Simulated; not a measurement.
# Sb2NdNi2, PBE: a self-consistent calculation at fixed positions

Program: an electronic-structure code (development build), plane waves with its own PAW datasets. The cell is a slab in vacuum. It was generated, and needn't be a real material.

## Input

Lengths are in Å, energies in eV and positions fractional. Keys for the starting density, mixing and convergence are left out.

```yaml
crystal:
  lattice:
    - [5.746188, 0.0, 0.0]
    - [1.534253, 3.929442, 0.0]
    - [0.0, 0.0, 13.446437]
  atoms:
    - { symbol: Sb, position: [0.421702, 0.278003, 0.152395] }
    - { symbol: Sb, position: [0.989373, 0.473696, 0.216566] }
    - { symbol: Nd, position: [0.020874, 0.002877, 0.0351] }
    - { symbol: Ni, position: [0.637696, 0.701168, 0.104897] }
    - { symbol: Ni, position: [0.76635, 0.148805, 0.240888] }
kpoints:
  mp_grid: { grid: [4, 5, 1], shift: [0.5, 0.0, 0.0] }
magnetization:
  spin_polarized: false
scf:
  occupations: { method: fermi_dirac }
  lower_state_search: "off"
hamiltonian:
  pseudopotentials: { kind: paw }
  xc: pbe
basis:
  ecutwfc: 420
```

## Result

- Free energy: -31975.5243 eV per cell, -6395.1049 eV per atom (its zero depends on the PAW datasets)
- Energy extrapolated to zero smearing: -31975.1479 eV per cell
- Valence electrons: 80
- k-points at the start of the run: 10
- Spin: not polarised

Electrons near each atom are the smooth valence density's integral over a sphere (radii in Å: Sb 1.40, Nd 1.40, Ni 1.38). The spheres may overlap, only waves up to 11 Å⁻¹ are summed, and the values aren't ionic charges.

| Atom | Electrons |
|---|---|
| Sb 1 | 13.59 |
| Sb 2 | 13.56 |
| Nd 3 | 11.53 |
| Ni 4 | 17.76 |
| Ni 5 | 18.00 |

Long-wave Fourier components of the smooth valence density, as its integral over the cell times exp(-iG·r), in electrons:

| h k l | d, Å | Re | Im |
|---|---|---|---|
| 0 0 1 | 13.446 | 39.4 | -57.7 |
| 0 0 2 | 6.723 | -18.5 | -41.4 |
| 1 0 0 | 5.353 | 2.84 | 22.4 |
| 1 0 1 | 4.973 | 17.2 | 5.68 |
| 1 0 -1 | 4.973 | -21.4 | 6.99 |
| 0 0 3 | 4.482 | -19.2 | 1.11 |
| 1 0 2 | 4.188 | 5.18 | -2.06 |
| 1 0 -2 | 4.188 | -10.9 | -22.5 |
| 0 1 0 | 3.929 | 0.48 | -10.1 |
| 1 1 0 | 3.920 | -0.33 | 1.18 |
| 0 1 1 | 3.772 | -11.6 | 7.78 |
| 0 1 -1 | 3.772 | 15.2 | 0.53 |
| 1 1 1 | 3.763 | 3.66 | -2.86 |
| 1 1 -1 | 3.763 | -6.84 | -8.31 |

This state isn't known to be the ground state.
